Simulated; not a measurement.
# W3Al6, a composed functional: a self-consistent calculation at fixed positions

Program: an electronic-structure code (development build), plane waves with its own PAW datasets. The cell matches entry 1528542 of the Crystallography Open Database, at 0.970 times its volume per atom.

## Input

Lengths are in Å, energies in eV and positions fractional. Keys for the starting density, mixing and convergence are left out.

```yaml
crystal:
  lattice:
    - [4.694847, 0.0, 0.0]
    - [-2.347423, 4.065861, 0.0]
    - [0.0, 0.0, 6.539739]
  atoms:
    - { symbol: W, position: [0.5, 0.5, 0.1667] }
    - { symbol: W, position: [0.0, 0.5, 0.83337] }
    - { symbol: W, position: [0.5, 0.0, 0.50003] }
    - { symbol: Al, position: [0.8382, 0.1618, 0.1667] }
    - { symbol: Al, position: [0.6764, 0.8382, 0.83337] }
    - { symbol: Al, position: [0.8382, 0.6764, 0.50003] }
    - { symbol: Al, position: [0.1618, 0.8382, 0.1667] }
    - { symbol: Al, position: [0.3236, 0.1618, 0.83337] }
    - { symbol: Al, position: [0.1618, 0.3236, 0.50003] }
kpoints:
  mp_grid: { grid: [3, 3, 2], shift: [0, 0, 0] }
magnetization:
  spin_polarized: false
scf:
  occupations: { method: fermi_dirac, width: 0.0259 }
hamiltonian:
  pseudopotentials: { kind: paw }
  xc: { exchange: pbe, correlation: pbe, exx: { coeff: 0.148 } }
basis:
  ecutwfc: 420
```

## Result

The hybrid ran on the mesh above. Its free energy and density were then corrected to a 5×5×3 mesh, by adding the change that a PBE run showed between the two meshes.

- Free energy: -34377.7358 eV per cell, -3819.7484 eV per atom (its zero depends on the PAW datasets)
- Valence electrons: 60
- k-points at the start of the run: 6
- Spin: not polarised

Electrons near each atom are the smooth valence density's integral over a sphere (radii in Å: W 1.40, Al 1.40). The spheres may overlap, only waves up to 11 Å⁻¹ are summed, and the values aren't ionic charges.

| Atom | Electrons |
|---|---|
| W 1 | 12.66 |
| W 2 | 12.66 |
| W 3 | 12.66 |
| Al 4 | 2.77 |
| Al 5 | 2.77 |
| Al 6 | 2.77 |
| Al 7 | 2.77 |
| Al 8 | 2.77 |
| Al 9 | 2.77 |

Long-wave Fourier components of the smooth valence density, as its integral over the cell times exp(-iG·r), in electrons:

| h k l | d, Å | Re | Im |
|---|---|---|---|
| 0 1 0 | 4.066 | -8.22 | 0.00 |
| 1 0 0 | 4.066 | -8.22 | 0.00 |
| 1 -1 0 | 4.066 | -8.22 | 0.00 |
| 0 1 1 | 3.453 | -15.3 | 0.00 |
| 0 1 -1 | 3.453 | -15.3 | 0.00 |
| 1 0 1 | 3.453 | 7.66 | 13.2 |
| 1 0 -1 | 3.453 | 7.66 | -13.2 |
| 1 -1 1 | 3.453 | 7.65 | -13.3 |
| 1 -1 -1 | 3.453 | 7.65 | 13.3 |
| 0 1 2 | 2.548 | 11.4 | 0.00 |
| 0 1 -2 | 2.548 | 11.4 | 0.00 |
| 1 0 2 | 2.548 | -5.69 | 9.86 |
| 1 0 -2 | 2.548 | -5.69 | -9.86 |
| 1 -1 2 | 2.548 | -5.70 | -9.86 |

This state isn't known to be the ground state.
